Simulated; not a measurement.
# Au4Sr2Si4, r2SCAN: a self-consistent calculation at fixed positions

Program: an electronic-structure code (development build), plane waves with its own PAW datasets. The cell is strained, with displaced atoms. It was generated, and needn't be a real material.

## Input

Lengths are in Å, energies in eV and positions fractional. Keys for the starting density, mixing and convergence are left out.

```yaml
crystal:
  lattice:
    - [-2.203097, 6.592012, 5.10502]
    - [4.40629, 0.003976, -0.005099]
    - [2.211048, 2.197901, -5.102321]
  atoms:
    - { symbol: Au, position: [0.368271, 0.242606, 0.880132] }
    - { symbol: Au, position: [0.872559, 0.236436, 0.383361] }
    - { symbol: Au, position: [0.116019, 0.765381, 0.60975] }
    - { symbol: Au, position: [0.626326, 0.723707, 0.128119] }
    - { symbol: Sr, position: [0.007881, 0.015239, 0.009217] }
    - { symbol: Sr, position: [0.499281, 0.006259, 0.485686] }
    - { symbol: Si, position: [0.176632, 0.394624, 0.439799] }
    - { symbol: Si, position: [0.694304, 0.376362, 0.964072] }
    - { symbol: Si, position: [0.311148, 0.626104, 0.03503] }
    - { symbol: Si, position: [0.813092, 0.639278, 0.542006] }
kpoints:
  mp_grid: { grid: [3, 5, 4], shift: [0.5, 0.0, 0.0] }
magnetization:
  spin_polarized: false
scf:
  occupations: { method: gaussian, width: 0.0272 }
  lower_state_search: "off"
hamiltonian:
  pseudopotentials: { kind: paw }
  xc: r2scan
basis:
  ecutwfc: 500
```

## Result

- Free energy: -62324.6631 eV per cell, -6232.4663 eV per atom (its zero depends on the PAW datasets)
- Energy extrapolated to zero smearing: -62324.6621 eV per cell
- Valence electrons: 112
- k-points at the start of the run: 31
- Spin: not polarised

Electrons near each atom are the smooth valence density's integral over a sphere (radii in Å: Au 1.40, Sr 1.40, Si 1.40). The spheres may overlap, only waves up to 11 Å⁻¹ are summed, and the values aren't ionic charges.

| Atom | Electrons |
|---|---|
| Au 1 | 18.09 |
| Au 2 | 18.18 |
| Au 3 | 18.14 |
| Au 4 | 18.14 |
| Sr 5 | 8.07 |
| Sr 6 | 8.05 |
| Si 7 | 3.48 |
| Si 8 | 3.49 |
| Si 9 | 3.52 |
| Si 10 | 3.59 |

Long-wave Fourier components of the smooth valence density, as the integral over the cell of the density times exp(-iG·r), in electrons:

| h k l | d, Å | Re | Im |
|---|---|---|---|
| 1 0 0 | 8.074 | 1.50 | 0.15 |
| 0 0 1 | 5.377 | -1.29 | -2.51 |
| 1 0 -1 | 5.100 | -50.2 | -2.36 |
| 1 -1 -1 | 4.048 | 9.11 | 0.01 |
| 0 1 0 | 4.042 | 7.62 | -0.72 |
| 2 0 0 | 4.037 | 6.50 | -0.60 |
| 1 0 1 | 4.035 | 5.22 | -0.46 |
| 0 1 1 | 3.872 | -2.04 | -0.16 |
| 1 -1 0 | 3.863 | 3.62 | -2.44 |
| 2 0 -1 | 3.702 | -0.50 | 0.55 |
| 2 -1 -1 | 3.410 | -3.13 | 2.01 |
| 1 1 0 | 3.408 | 1.90 | -2.01 |
| 1 1 1 | 3.115 | -34.2 | -4.43 |
| 2 -1 0 | 3.109 | -33.8 | 0.45 |

This state isn't known to be the ground state.
